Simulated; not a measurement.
# B2Ir3Lu, r2SCAN: a self-consistent calculation at fixed positions

Program: an electronic-structure code (development build), plane waves with its own PAW datasets. The cell is a known structure type with other elements put in, at an estimated volume. It was generated, and needn't be a real material.

## Input

Lengths are in Å, energies in eV and positions fractional. Keys for the starting density, mixing and convergence are left out.

```yaml
crystal:
  lattice:
    - [5.439712, 0.0, 0.0]
    - [-2.719856, 4.71093, 0.0]
    - [0.0, 0.0, 3.055413]
  atoms:
    - { symbol: B, position: [0.3333, 0.6667, 0.0] }
    - { symbol: B, position: [0.6666, 0.3333, 0.0] }
    - { symbol: Ir, position: [0.5, 0.0, 0.5] }
    - { symbol: Ir, position: [0.5, 0.5, 0.5] }
    - { symbol: Ir, position: [0.0, 0.5, 0.5] }
    - { symbol: Lu, position: [0.0, 0.0, 0.0] }
kpoints:
  mp_grid: { grid: [4, 4, 6], shift: [0.0, 0.0, 0.5] }
magnetization:
  spin_polarized: false
scf:
  occupations: { method: fermi_dirac }
  lower_state_search: "off"
hamiltonian:
  pseudopotentials: { kind: paw }
  xc: r2scan
basis:
  ecutwfc: 500
```

## Result

- Free energy: -50907.4563 eV per cell, -8484.5760 eV per atom (its zero depends on the PAW datasets)
- Energy extrapolated to zero smearing: -50907.4320 eV per cell
- Valence electrons: 82
- k-points at the start of the run: 21
- Spin: not polarised

Electrons near each atom are the smooth valence density's integral over a sphere (radii in Å: B 1.15, Ir 1.40, Lu 1.40). The spheres may overlap, only waves up to 11 Å⁻¹ are summed, and the values aren't ionic charges.

| Atom | Electrons |
|---|---|
| B 1 | 3.26 |
| B 2 | 3.26 |
| Ir 3 | 16.45 |
| Ir 4 | 16.45 |
| Ir 5 | 16.45 |
| Lu 6 | 22.90 |

Long-wave Fourier components of the smooth valence density, as the integral over the cell of the density times exp(-iG·r), in electrons:

| h k l | d, Å | Re | Im |
|---|---|---|---|
| 0 1 0 | 4.711 | 5.26 | 0.00 |
| 1 0 0 | 4.711 | 5.26 | 0.00 |
| 1 -1 0 | 4.711 | 5.26 | 0.00 |
| 0 0 1 | 3.055 | -10.3 | 0.00 |
| 1 1 0 | 2.720 | 9.24 | 0.00 |
| 1 -2 0 | 2.720 | 9.24 | 0.00 |
| 2 -1 0 | 2.720 | 9.24 | 0.00 |
| 0 1 1 | 2.563 | 22.8 | 0.00 |
| 0 1 -1 | 2.563 | 22.8 | 0.00 |
| 1 0 1 | 2.563 | 22.8 | 0.00 |
| 1 0 -1 | 2.563 | 22.8 | 0.00 |
| 1 -1 1 | 2.563 | 22.8 | 0.00 |
| 1 -1 -1 | 2.563 | 22.8 | 0.00 |
| 0 2 0 | 2.356 | 35.9 | 0.00 |

This state isn't known to be the ground state.
